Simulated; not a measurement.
# NH3, PBE: a self-consistent calculation at fixed positions

Program: an electronic-structure code (development build), plane waves with its own PAW datasets. The system is an isolated atom, molecule or cluster in a periodic box.

## Input

Lengths are in Å, energies in eV and positions fractional. Keys for the starting density, mixing and convergence are left out.

```yaml
crystal:
  lattice:
    - [10.694497, 0.0, 0.0]
    - [0.0, 10.634664, 0.0]
    - [0.0, 0.0, 9.684721]
  atoms:
    - { symbol: "N", position: [0.501641342, 0.492059866, 0.528622922] }
    - { symbol: H, position: [0.426869605, 0.457858831, 0.485213071] }
    - { symbol: H, position: [0.532923971, 0.570728754, 0.471377078] }
    - { symbol: H, position: [0.573130395, 0.429271246, 0.508869859] }
kpoints:
  mp_grid: { grid: [1, 1, 1], shift: [0.0, 0.0, 0.0] }
magnetization:
  spin_polarized: false
scf:
  occupations: { method: methfessel_paxton, width: 0.1746 }
  lower_state_search: "off"
hamiltonian:
  pseudopotentials: { kind: paw }
  xc: pbe
basis:
  ecutwfc: 420
```

## Result

- Free energy: -432.5373 eV per cell, -108.1343 eV per atom (its zero depends on the PAW datasets)
- Energy extrapolated to zero smearing: -432.5373 eV per cell
- Valence electrons: 8
- k-points at the start of the run: 1
- Spin: not polarised

Electrons near each atom are the smooth valence density's integral over a sphere (radii in Å: N 1.02, H 0.66). The spheres may overlap, only waves up to 11 Å⁻¹ are summed, and the values aren't ionic charges.

| Atom | Electrons |
|---|---|
| N 1 | 5.42 |
| H 2 | 1.05 |
| H 3 | 0.89 |
| H 4 | 0.94 |

Long-wave Fourier components of the smooth valence density, as its integral over the cell times exp(-iG·r), in electrons:

| h k l | d, Å | Re | Im |
|---|---|---|---|
| 1 0 0 | 10.694 | -7.55 | 0.22 |
| 0 1 0 | 10.635 | -7.54 | -0.46 |
| 0 0 1 | 9.685 | -7.49 | 0.83 |
| 1 1 0 | 7.541 | 7.13 | 0.23 |
| 1 -1 0 | 7.541 | 7.13 | -0.58 |
| 1 0 1 | 7.179 | 7.06 | -1.01 |
| 1 0 -1 | 7.179 | 7.10 | 0.59 |
| 0 1 1 | 7.160 | 7.15 | -0.36 |
| 0 1 -1 | 7.160 | 6.98 | 1.24 |
| 1 1 1 | 5.950 | -6.74 | 0.58 |
| 1 1 -1 | 5.950 | -6.63 | -1.02 |
| 1 -1 1 | 5.950 | -6.58 | 1.31 |
| 1 -1 -1 | 5.950 | -6.78 | -0.20 |
| 2 0 0 | 5.347 | 6.38 | -0.38 |

This state isn't known to be the ground state.
